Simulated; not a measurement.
# F8Sc2Gd2, r2SCAN +U: a self-consistent calculation at fixed positions

Program: an electronic-structure code (development build), plane waves with its own PAW datasets. The cell is a known structure type with other elements put in, at an estimated volume. It was generated, and needn't be a real material.

## Input

Lengths are in Å, energies in eV and positions fractional. Keys for the starting density, mixing and convergence are left out.

```yaml
crystal:
  lattice:
    - [0.0, 5.333323, 0.0]
    - [5.333323, 0.0, 0.0]
    - [2.666661, 2.666661, -5.394252]
  atoms:
    - { symbol: F, position: [0.119, 0.3324, 0.914] }
    - { symbol: F, position: [0.8324, 0.967, 0.414] }
    - { symbol: F, position: [0.467, 0.7536, 0.914] }
    - { symbol: F, position: [0.2536, 0.619, 0.414] }
    - { symbol: F, position: [0.881, 0.6676, 0.086] }
    - { symbol: F, position: [0.1676, 0.033, 0.586] }
    - { symbol: F, position: [0.533, 0.2464, 0.086] }
    - { symbol: F, position: [0.7464, 0.381, 0.586] }
    - { symbol: Sc, position: [0.875, 0.625, 0.75] }
    - { symbol: Sc, position: [0.125, 0.375, 0.25] }
    - { symbol: Gd, position: [0.375, 0.125, 0.75] }
    - { symbol: Gd, position: [0.625, 0.875, 0.25] }
kpoints:
  mp_grid: { grid: [4, 4, 4], shift: [0.0, 0.0, 0.5] }
magnetization:
  spin_polarized: false
scf:
  occupations: { method: fermi_dirac }
hamiltonian:
  pseudopotentials: { kind: paw }
  xc: r2scan
  hubbard: { projectors: atomic, sites: [{ species: Gd, l: f, u_eff: 4.04 }] }
basis:
  ecutwfc: 500
```

## Result

- Free energy: -29450.9965 eV per cell, -2454.2497 eV per atom (its zero depends on the PAW datasets)
- Energy extrapolated to zero smearing: -29450.8316 eV per cell
- Valence electrons: 114
- k-points at the start of the run: 32 (the crystal's symmetry wasn't imposed)
- Spin: not polarised

Electrons near each atom are the smooth valence density's integral over a sphere (radii in Å: F 0.96, Sc 1.40, Gd 1.40). The spheres may overlap, only waves up to 11 Å⁻¹ are summed, and the values aren't ionic charges.

| Atom | Electrons |
|---|---|
| F 1 | 6.83 |
| F 2 | 6.83 |
| F 3 | 6.83 |
| F 4 | 6.83 |
| F 5 | 6.83 |
| F 6 | 6.83 |
| F 7 | 6.83 |
| F 8 | 6.83 |
| Sc 9 | 9.57 |
| Sc 10 | 9.57 |
| Gd 11 | 16.72 |
| Gd 12 | 16.72 |

Eigenvalues of the Hubbard occupation matrices (for one spin):

- Gd 11 4f: 0.01 0.01 0.01 0.95 0.99 0.99 0.99
- Gd 12 4f: 0.01 0.01 0.01 0.95 0.99 0.99 0.99

Long-wave Fourier components of the smooth valence density, as its integral over the cell times exp(-iG·r), in electrons:

| h k l | d, Å | Re | Im |
|---|---|---|---|
| 0 1 0 | 4.781 | 5.25 | 0.00 |
| 1 0 0 | 4.781 | -5.25 | 0.00 |
| 0 1 1 | 4.781 | 5.25 | 0.00 |
| 1 0 1 | 4.781 | 5.25 | 0.00 |
| 1 1 0 | 3.091 | -32.5 | 0.00 |
| 1 -1 1 | 3.091 | 32.5 | 0.00 |
| 1 -1 -1 | 3.091 | -32.5 | 0.00 |
| 1 1 2 | 3.091 | 32.5 | 0.00 |
| 0 1 -1 | 2.982 | -17.2 | 0.00 |
| 1 0 -1 | 2.982 | -17.2 | 0.00 |
| 0 1 2 | 2.982 | -17.2 | 0.00 |
| 1 0 2 | 2.982 | 17.2 | 0.00 |
| 0 0 2 | 2.697 | -12.0 | 0.00 |
| 0 2 1 | 2.667 | 0.74 | 0.00 |

This state isn't known to be the ground state.
